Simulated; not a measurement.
# Sm2P2, PBE: a self-consistent calculation at fixed positions

Program: an electronic-structure code (development build), plane waves with its own PAW datasets. The cell is disordered. It was generated, and needn't be a real material.

## Input

Lengths are in Å, energies in eV and positions fractional. Keys for the starting density, mixing and convergence are left out.

```yaml
crystal:
  lattice:
    - [4.986794, 0.486643, 0.552365]
    - [0.431536, 4.590044, -0.128731]
    - [0.004298, -0.371112, 4.372665]
  atoms:
    - { symbol: Sm, position: [0.06346, 0.145003, 0.224009] }
    - { symbol: Sm, position: [0.746845, 0.73607, 0.745117] }
    - { symbol: P, position: [0.495302, 0.466312, 0.220075] }
    - { symbol: P, position: [0.383427, 0.278085, 0.701548] }
kpoints:
  mp_grid: { grid: [4, 4, 4], shift: [0.5, 0.5, 0.5] }
magnetization:
  spin_polarized: false
scf:
  occupations: { method: fermi_dirac }
  lower_state_search: "off"
hamiltonian:
  pseudopotentials: { kind: paw }
  xc: pbe
basis:
  ecutwfc: 420
```

## Result

- Free energy: -17993.8862 eV per cell, -4498.4715 eV per atom (its zero depends on the PAW datasets)
- Energy extrapolated to zero smearing: -17993.1647 eV per cell
- Valence electrons: 42
- k-points at the start of the run: 32
- Spin: not polarised

Electrons near each atom are the smooth valence density's integral over a sphere (radii in Å: Sm 1.40, P 1.39). The spheres may overlap, only waves up to 11 Å⁻¹ are summed, and the values aren't ionic charges.

| Atom | Electrons |
|---|---|
| Sm 1 | 13.80 |
| Sm 2 | 13.77 |
| P 3 | 4.53 |
| P 4 | 4.55 |

Long-wave Fourier components of the smooth valence density, as its integral over the cell times exp(-iG·r), in electrons:

| h k l | d, Å | Re | Im |
|---|---|---|---|
| 1 0 0 | 4.914 | 4.95 | 5.08 |
| 0 1 0 | 4.491 | 2.41 | -1.50 |
| 0 0 1 | 4.326 | 1.16 | 0.04 |
| 1 1 0 | 3.703 | -6.58 | -8.44 |
| 1 0 1 | 3.471 | -10.6 | -8.99 |
| 0 1 -1 | 3.348 | 16.0 | 3.86 |
| 1 0 -1 | 3.062 | 12.5 | 7.29 |
| 1 -1 0 | 3.028 | 19.5 | 2.30 |
| 0 1 1 | 2.926 | -13.2 | -5.41 |
| 1 1 -1 | 2.835 | 8.96 | 10.9 |
| 1 1 1 | 2.792 | -6.55 | -13.8 |
| 1 -1 1 | 2.703 | 5.66 | 1.60 |
| 2 0 0 | 2.457 | -1.18 | -4.29 |
| 2 1 0 | 2.363 | 0.00 | -13.5 |

This state isn't known to be the ground state.
